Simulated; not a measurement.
# S4As2In2, r2SCAN0: a self-consistent calculation at fixed positions

Program: an electronic-structure code (development build), plane waves with its own PAW datasets. The cell is a known structure type with other elements put in, then strained and with its atoms displaced. It was generated, and needn't be a real material.

## Input

Lengths are in Å, energies in eV and positions fractional. Keys for the starting density, mixing and convergence are left out.

```yaml
crystal:
  lattice:
    - [3.811646, -0.009583, 0.082128]
    - [-1.914122, 3.194609, -0.073083]
    - [0.319075, -0.143644, 14.182407]
  atoms:
    - { symbol: S, position: [0.360536, 0.706901, 0.590366] }
    - { symbol: S, position: [0.679014, 0.315276, 0.095777] }
    - { symbol: S, position: [0.345559, 0.678245, 0.896377] }
    - { symbol: S, position: [0.655386, 0.354644, 0.407254] }
    - { symbol: As, position: [0.348059, 0.657056, 0.251233] }
    - { symbol: As, position: [0.680196, 0.338407, 0.753219] }
    - { symbol: In, position: [0.989115, 0.992217, 0.000917] }
    - { symbol: In, position: [0.022538, 0.986469, 0.490649] }
kpoints:
  mp_grid: { grid: [3, 4, 1], shift: [0, 0, 0] }
magnetization:
  spin_polarized: false
scf:
  occupations: { method: cold, width: 0.0936 }
hamiltonian:
  pseudopotentials: { kind: paw }
  xc: r2scan0
basis:
  ecutwfc: 500
```

## Result

The hybrid ran on the mesh above. Its free energy and density were then corrected to a 6×6×2 mesh, by adding the change that an r2SCAN run showed between the two meshes.

- Free energy: -24570.7837 eV per cell, -3071.3480 eV per atom (its zero depends on the PAW datasets)
- Valence electrons: 80
- k-points at the start of the run: 7
- Spin: not polarised

Electrons near each atom are the smooth valence density's integral over a sphere (radii in Å: S 1.32, As 1.40, In 1.40). The spheres may overlap, only waves up to 11 Å⁻¹ are summed, and the values aren't ionic charges.

| Atom | Electrons |
|---|---|
| S 1 | 5.33 |
| S 2 | 5.36 |
| S 3 | 5.29 |
| S 4 | 5.49 |
| As 5 | 13.37 |
| As 6 | 13.34 |
| In 7 | 11.50 |
| In 8 | 11.67 |

Long-wave Fourier components of the smooth valence density, as its integral over the cell times exp(-iG·r), in electrons:

| h k l | d, Å | Re | Im |
|---|---|---|---|
| 0 0 1 | 14.170 | -0.14 | -0.65 |
| 0 0 2 | 7.085 | 2.96 | 2.15 |
| 0 0 3 | 4.723 | -1.58 | -2.01 |
| 0 0 4 | 3.542 | 28.9 | -0.11 |
| 1 -1 0 | 3.277 | 0.39 | -0.70 |
| 1 0 0 | 3.264 | -0.97 | 0.77 |
| 1 -1 1 | 3.227 | 12.0 | -0.37 |
| 1 0 1 | 3.200 | -11.6 | 2.72 |
| 0 1 0 | 3.189 | -0.18 | 1.32 |
| 1 0 -1 | 3.162 | 12.9 | 1.34 |
| 1 -1 -1 | 3.159 | -12.9 | 4.67 |
| 0 1 -1 | 3.125 | -11.3 | -1.26 |
| 0 1 1 | 3.098 | 11.6 | -0.88 |
| 1 -1 2 | 3.030 | 22.5 | -1.25 |

This state isn't known to be the ground state.
